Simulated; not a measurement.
# Pr2Si2, a composed functional: a self-consistent calculation at fixed positions

Program: an electronic-structure code (development build), plane waves with its own PAW datasets. The cell is a known structure type with other elements put in, at an estimated volume. It was generated, and needn't be a real material.

## Input

Lengths are in Å, energies in eV and positions fractional. Keys for the starting density, mixing and convergence are left out.

```yaml
crystal:
  lattice:
    - [4.44778806, 0.0, 0.0]
    - [2.22389453, -5.63119126, 0.0]
    - [0.0, 0.0, -4.19405846]
  atoms:
    - { symbol: Pr, position: [0.1421, 0.7158, 0.75] }
    - { symbol: Pr, position: [0.8579, 0.2842, 0.25] }
    - { symbol: Si, position: [0.4237, 0.1526, 0.75] }
    - { symbol: Si, position: [0.5763, 0.8474, 0.25] }
kpoints:
  mp_grid: { grid: [4, 3, 4], shift: [0.0, 0.5, 0.0] }
magnetization:
  spin_polarized: false
scf:
  occupations: { method: fermi_dirac }
  lower_state_search: "off"
hamiltonian:
  pseudopotentials: { kind: paw }
  xc: { exchange: { pbe: 0.33, slater: 0.67 }, correlation: lyp }
basis:
  ecutwfc: 420
```

## Result

- Free energy: -14741.0003 eV per cell, -3685.2501 eV per atom (its zero depends on the PAW datasets)
- Energy extrapolated to zero smearing: -14740.5330 eV per cell
- Valence electrons: 34
- k-points at the start of the run: 21
- Spin: not polarised

Electrons near each atom are the smooth valence density's integral over a sphere (radii in Å: Pr 1.40, Si 1.40). The spheres may overlap, only waves up to 11 Å⁻¹ are summed, and the values aren't ionic charges.

| Atom | Electrons |
|---|---|
| Pr 1 | 10.37 |
| Pr 2 | 10.37 |
| Si 3 | 3.18 |
| Si 4 | 3.18 |

Long-wave Fourier components of the smooth valence density, as the integral over the cell of the density times exp(-iG·r), in electrons:

| h k l | d, Å | Re | Im |
|---|---|---|---|
| 0 1 0 | 5.631 | -0.94 | 0.00 |
| 1 0 0 | 4.137 | 6.37 | 0.00 |
| 1 1 0 | 4.137 | 6.37 | 0.00 |
| 0 1 1 | 3.364 | -10.2 | 0.00 |
| 0 1 -1 | 3.364 | 10.2 | 0.00 |
| 1 0 1 | 2.945 | 9.33 | 0.00 |
| 1 0 -1 | 2.945 | -9.33 | 0.00 |
| 1 1 1 | 2.945 | -9.33 | 0.00 |
| 1 1 -1 | 2.945 | 9.33 | 0.00 |
| 1 2 0 | 2.869 | -9.44 | 0.00 |
| 1 -1 0 | 2.869 | -9.44 | 0.00 |
| 0 2 0 | 2.816 | -9.97 | 0.00 |
| 1 2 1 | 2.368 | -3.98 | 0.00 |
| 1 2 -1 | 2.368 | 3.98 | 0.00 |

This state isn't known to be the ground state. Spin polarisation was switched off, and a magnetic state may lie much lower.
